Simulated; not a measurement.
# Au3RbSe2, ωPBEh: a self-consistent calculation at fixed positions

Program: an electronic-structure code (development build), plane waves with its own PAW datasets. The cell matches entry 1510509 of the Crystallography Open Database, at 1.028 times its volume per atom.

## Input

Lengths are in Å, energies in eV and positions fractional. Keys for the starting density, mixing and convergence are left out.

```yaml
crystal:
  lattice:
    - [6.169335, 0.0, 0.0]
    - [-3.084668, 5.342804, 0.0]
    - [0.0, 0.0, 5.273005]
  atoms:
    - { symbol: Au, position: [0.5, 0.0, 0.0] }
    - { symbol: Au, position: [0.0, 0.5, 0.0] }
    - { symbol: Au, position: [0.5, 0.5, 0.0] }
    - { symbol: Rb, position: [0.0, 0.0, 0.5] }
    - { symbol: Se, position: [0.6667, 0.3333, 0.325] }
    - { symbol: Se, position: [0.3333, 0.6667, 0.675] }
kpoints:
  mp_grid: { grid: [2, 2, 2], shift: [0, 0, 0] }
magnetization:
  spin_polarized: false
scf:
  occupations: { method: fermi_dirac, width: 0.0867 }
hamiltonian:
  pseudopotentials: { kind: paw }
  xc: wpbeh
basis:
  ecutwfc: 420
```

## Result

The hybrid ran on the mesh above. Its free energy and density were then corrected to a 4×4×4 mesh, by adding the change that a PBE run showed between the two meshes.

- Free energy: -53634.7507 eV per cell, -8939.1251 eV per atom (its zero depends on the PAW datasets)
- Valence electrons: 98
- k-points at the start of the run: 6
- Spin: not polarised

Electrons near each atom are the smooth valence density's integral over a sphere (radii in Å: Au 1.40, Rb 1.40, Se 1.40). The spheres may overlap, only waves up to 11 Å⁻¹ are summed, and the values aren't ionic charges.

| Atom | Electrons |
|---|---|
| Au 1 | 17.88 |
| Au 2 | 17.88 |
| Au 3 | 17.88 |
| Rb 4 | 7.44 |
| Se 5 | 15.17 |
| Se 6 | 15.17 |

Long-wave Fourier components of the smooth valence density, as its integral over the cell times exp(-iG·r), in electrons:

| h k l | d, Å | Re | Im |
|---|---|---|---|
| 0 1 0 | 5.343 | -23.5 | 0.00 |
| 1 0 0 | 5.343 | -23.5 | 0.00 |
| 1 -1 0 | 5.343 | -23.5 | 0.00 |
| 0 0 1 | 5.273 | 28.9 | 0.00 |
| 1 0 1 | 3.753 | 5.46 | 0.00 |
| 1 0 -1 | 3.753 | -32.4 | 0.00 |
| 0 1 1 | 3.753 | -32.4 | 0.00 |
| 0 1 -1 | 3.753 | 5.46 | 0.00 |
| 1 -1 1 | 3.753 | -32.4 | 0.00 |
| 1 -1 -1 | 3.753 | 5.46 | 0.00 |
| 1 1 0 | 3.085 | 14.3 | 0.00 |
| 2 -1 0 | 3.085 | 14.3 | 0.00 |
| 1 -2 0 | 3.085 | 14.3 | 0.00 |
| 0 2 0 | 2.671 | 25.0 | 0.00 |

This state isn't known to be the ground state.
